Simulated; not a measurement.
# Cs2InAgCl6, a composed functional: a self-consistent calculation at fixed positions

Program: an electronic-structure code (development build), plane waves with its own PAW datasets. The cell is a slab in vacuum. It was generated, and needn't be a real material.

## Input

Lengths are in Å, energies in eV and positions fractional. Keys for the starting density, mixing and convergence are left out.

```yaml
crystal:
  lattice:
    - [7.129641, 0.0, 0.0]
    - [3.550789, 6.282455, 0.0]
    - [0.0, 0.0, 21.74966362]
  atoms:
    - { symbol: Cs, position: [0.583932, 0.485542, 0.60918936] }
    - { symbol: Cs, position: [0.906664, 0.868609, 0.46168227] }
    - { symbol: In, position: [0.240491, 0.147886, 0.53248433] }
    - { symbol: Ag, position: [0.559825, 0.515448, 0.39081064] }
    - { symbol: Cl, position: [0.076679, 0.495422, 0.60398037] }
    - { symbol: Cl, position: [0.543476, 0.021356, 0.60457376] }
    - { symbol: Cl, position: [0.360842, 0.87585, 0.469145] }
    - { symbol: Cl, position: [0.905014, 0.36508, 0.47785068] }
    - { symbol: Cl, position: [0.376154, 0.34043, 0.47702931] }
    - { symbol: Cl, position: [0.090285, 0.018029, 0.60759775] }
kpoints:
  mp_grid: { grid: [3, 3, 1], shift: [0.5, 0.5, 0.0] }
magnetization:
  spin_polarized: false
scf:
  occupations: { method: fermi_dirac, width: 0.0171 }
  lower_state_search: "off"
hamiltonian:
  pseudopotentials: { kind: paw }
  xc: { exchange: r2scan, correlation: pbesol }
efield:
  axis: 3
  dipole_correction: true
basis:
  ecutwfc: 500
```

## Result

- Free energy: -31157.6581 eV per cell, -3115.7658 eV per atom (its zero depends on the PAW datasets)
- Energy extrapolated to zero smearing: -31157.6581 eV per cell
- Valence electrons: 92
- k-points at the start of the run: 5
- Spin: not polarised

Electrons near each atom are the smooth valence density's integral over a sphere (radii in Å: Cs 1.40, In 1.40, Ag 1.40, Cl 1.28). The spheres may overlap, only waves up to 11 Å⁻¹ are summed, and the values aren't ionic charges.

| Atom | Electrons |
|---|---|
| Cs 1 | 6.69 |
| Cs 2 | 6.68 |
| In 3 | 11.71 |
| Ag 4 | 17.73 |
| Cl 5 | 6.22 |
| Cl 6 | 6.27 |
| Cl 7 | 6.39 |
| Cl 8 | 6.28 |
| Cl 9 | 6.30 |
| Cl 10 | 6.28 |

Long-wave Fourier components of the smooth valence density, as its integral over the cell times exp(-iG·r), in electrons:

| h k l | d, Å | Re | Im |
|---|---|---|---|
| 0 0 1 | 21.750 | -79.4 | 3.88 |
| 0 0 2 | 10.875 | 47.8 | -4.63 |
| 0 0 3 | 7.250 | -12.4 | 1.50 |
| 0 1 0 | 6.282 | -9.40 | -10.1 |
| 1 0 0 | 6.207 | -13.7 | -7.74 |
| 1 1 0 | 6.195 | 5.73 | -15.8 |
| 0 1 1 | 6.036 | 10.4 | 20.5 |
| 0 1 -1 | 6.036 | 0.99 | -0.96 |
| 1 0 1 | 5.969 | 16.6 | 17.4 |
| 1 0 -1 | 5.969 | 3.40 | -0.21 |
| 1 1 1 | 5.958 | -4.50 | 2.24 |
| 1 1 -1 | 5.958 | -0.38 | 24.8 |
| 0 1 2 | 5.440 | -4.68 | -25.6 |
| 0 1 -2 | 5.440 | 11.2 | 7.63 |

This state isn't known to be the ground state.
